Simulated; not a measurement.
# Tb2As2, PBE: a self-consistent calculation at fixed positions

Program: an electronic-structure code (development build), plane waves with its own PAW datasets. The cell is strained, with displaced atoms. It was generated, and needn't be a real material.

## Input

Lengths are in Å, energies in eV and positions fractional. Keys for the starting density, mixing and convergence are left out.

```yaml
crystal:
  lattice:
    - [-2.974894, 5.837753, 2.895333]
    - [2.930816, -0.033206, 2.917666]
    - [2.927639, 2.910263, -0.030029]
  atoms:
    - { symbol: Tb, position: [0.248662, 0.775208, 0.469694] }
    - { symbol: Tb, position: [0.746295, 0.208306, 0.521191] }
    - { symbol: As, position: [0.991371, 0.046046, 0.995158] }
    - { symbol: As, position: [0.541681, 0.464831, 0.990766] }
kpoints:
  mp_grid: { grid: [3, 5, 5], shift: [0.5, 0.0, 0.5] }
magnetization:
  spin_polarized: false
scf:
  occupations: { method: fermi_dirac }
  lower_state_search: "off"
hamiltonian:
  pseudopotentials: { kind: paw }
  xc: pbe
basis:
  ecutwfc: 420
```

## Result

- Free energy: -29594.6734 eV per cell, -7398.6684 eV per atom (its zero depends on the PAW datasets)
- Energy extrapolated to zero smearing: -29593.8659 eV per cell
- Valence electrons: 68
- k-points at the start of the run: 38
- Spin: not polarised

Electrons near each atom are the smooth valence density's integral over a sphere (radii in Å: Tb 1.40, As 1.40). The spheres may overlap, only waves up to 11 Å⁻¹ are summed, and the values aren't ionic charges.

| Atom | Electrons |
|---|---|
| Tb 1 | 16.79 |
| Tb 2 | 16.95 |
| As 3 | 14.19 |
| As 4 | 14.22 |

Long-wave Fourier components of the smooth valence density, as its integral over the cell times exp(-iG·r), in electrons:

| h k l | d, Å | Re | Im |
|---|---|---|---|
| 1 0 0 | 6.768 | 0.20 | 4.35 |
| 0 1 0 | 3.541 | 5.26 | -5.42 |
| 1 0 1 | 3.534 | -3.82 | 3.03 |
| 0 1 1 | 3.523 | -1.20 | -6.06 |
| 1 -1 0 | 3.402 | -4.85 | -0.51 |
| 0 0 1 | 3.397 | -3.19 | 0.25 |
| 2 0 0 | 3.384 | -4.98 | -5.11 |
| 1 1 1 | 3.350 | -3.54 | -4.45 |
| 1 -1 -1 | 2.940 | 40.8 | -3.55 |
| 1 1 0 | 2.927 | 41.8 | -1.23 |
| 2 0 1 | 2.923 | 41.2 | -1.75 |
| 2 -1 0 | 2.704 | -2.43 | 10.1 |
| 1 0 -1 | 2.702 | 4.08 | 3.13 |
| 2 1 1 | 2.661 | 1.49 | 1.01 |

This state isn't known to be the ground state.
